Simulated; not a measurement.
# ReZnSr2O6, r2SCAN: a self-consistent calculation at fixed positions

Program: an electronic-structure code (development build), plane waves with its own PAW datasets. The cell is a known structure type with other elements put in, at an estimated volume. It was generated, and needn't be a real material.

## Input

Lengths are in Å, energies in eV and positions fractional. Keys for the starting density, mixing and convergence are left out.

```yaml
crystal:
  lattice:
    - [0.0, 4.06772853, 4.06772853]
    - [4.06772853, 0.0, 4.06772853]
    - [4.06772853, 4.06772853, 0.0]
  atoms:
    - { symbol: Re, position: [0.0, 0.0, 0.0], spin: 1.0 }
    - { symbol: Zn, position: [0.5, 0.5, 0.5] }
    - { symbol: Sr, position: [0.25, 0.25, 0.25] }
    - { symbol: Sr, position: [0.75, 0.75, 0.75] }
    - { symbol: O, position: [0.760587695, 0.239412305, 0.239412305] }
    - { symbol: O, position: [0.239412305, 0.760587695, 0.760587695] }
    - { symbol: O, position: [0.239412305, 0.760587695, 0.239412305] }
    - { symbol: O, position: [0.760587695, 0.239412305, 0.760587695] }
    - { symbol: O, position: [0.239412305, 0.239412305, 0.760587695] }
    - { symbol: O, position: [0.760587695, 0.760587695, 0.239412305] }
kpoints:
  mp_grid: { grid: [4, 4, 4], shift: [0.0, 0.0, 0.0] }
magnetization:
  spin_polarized: true
scf:
  occupations: { method: gaussian, width: 0.0223 }
hamiltonian:
  pseudopotentials: { kind: paw }
  xc: r2scan
basis:
  ecutwfc: 500
```

## Result

- Free energy: -24736.1758 eV per cell, -2473.6176 eV per atom (its zero depends on the PAW datasets)
- Energy extrapolated to zero smearing: -24736.1746 eV per cell
- Valence electrons: 83
- k-points at the start of the run: 8
- Spin: collinear
- Total spin moment of the cell: about 1.0 μB

Electrons near each atom are the smooth valence density's integral over a sphere (radii in Å: Re 1.40, Zn 1.40, Sr 1.40, O 0.95). The spheres may overlap, only waves up to 11 Å⁻¹ are summed, and the values aren't ionic charges. The spin moments are the program's own, from other spheres that don't overlap.

| Atom | Electrons | Spin moment, μB |
|---|---|---|
| Re 1 | 14.40 | 0.49 |
| Zn 2 | 11.37 | 0.01 |
| Sr 3 | 7.96 | 0.01 |
| Sr 4 | 7.96 | 0.01 |
| O 5 | 5.73 | 0.01 |
| O 6 | 5.73 | 0.01 |
| O 7 | 5.73 | 0.01 |
| O 8 | 5.73 | 0.01 |
| O 9 | 5.73 | 0.01 |
| O 10 | 5.73 | 0.01 |

Long-wave Fourier components of the smooth valence density, as its integral over the cell times exp(-iG·r), in electrons:

| h k l | d, Å | Re | Im |
|---|---|---|---|
| 0 0 1 | 4.697 | 3.26 | 0.00 |
| 0 1 0 | 4.697 | 3.26 | 0.00 |
| 1 0 0 | 4.697 | 3.26 | 0.00 |
| 1 1 1 | 4.697 | 3.26 | 0.00 |
| 0 1 1 | 4.068 | 18.0 | 0.00 |
| 1 0 1 | 4.068 | 18.0 | 0.00 |
| 1 1 0 | 4.068 | 18.0 | 0.00 |
| 0 1 -1 | 2.876 | 15.9 | 0.00 |
| 1 0 -1 | 2.876 | 15.9 | 0.00 |
| 1 1 2 | 2.876 | 15.9 | 0.00 |
| 1 2 1 | 2.876 | 15.9 | 0.00 |
| 1 -1 0 | 2.876 | 15.9 | 0.00 |
| 2 1 1 | 2.876 | 15.9 | 0.00 |
| 0 1 2 | 2.453 | -1.73 | 0.00 |

This state isn't known to be the ground state.
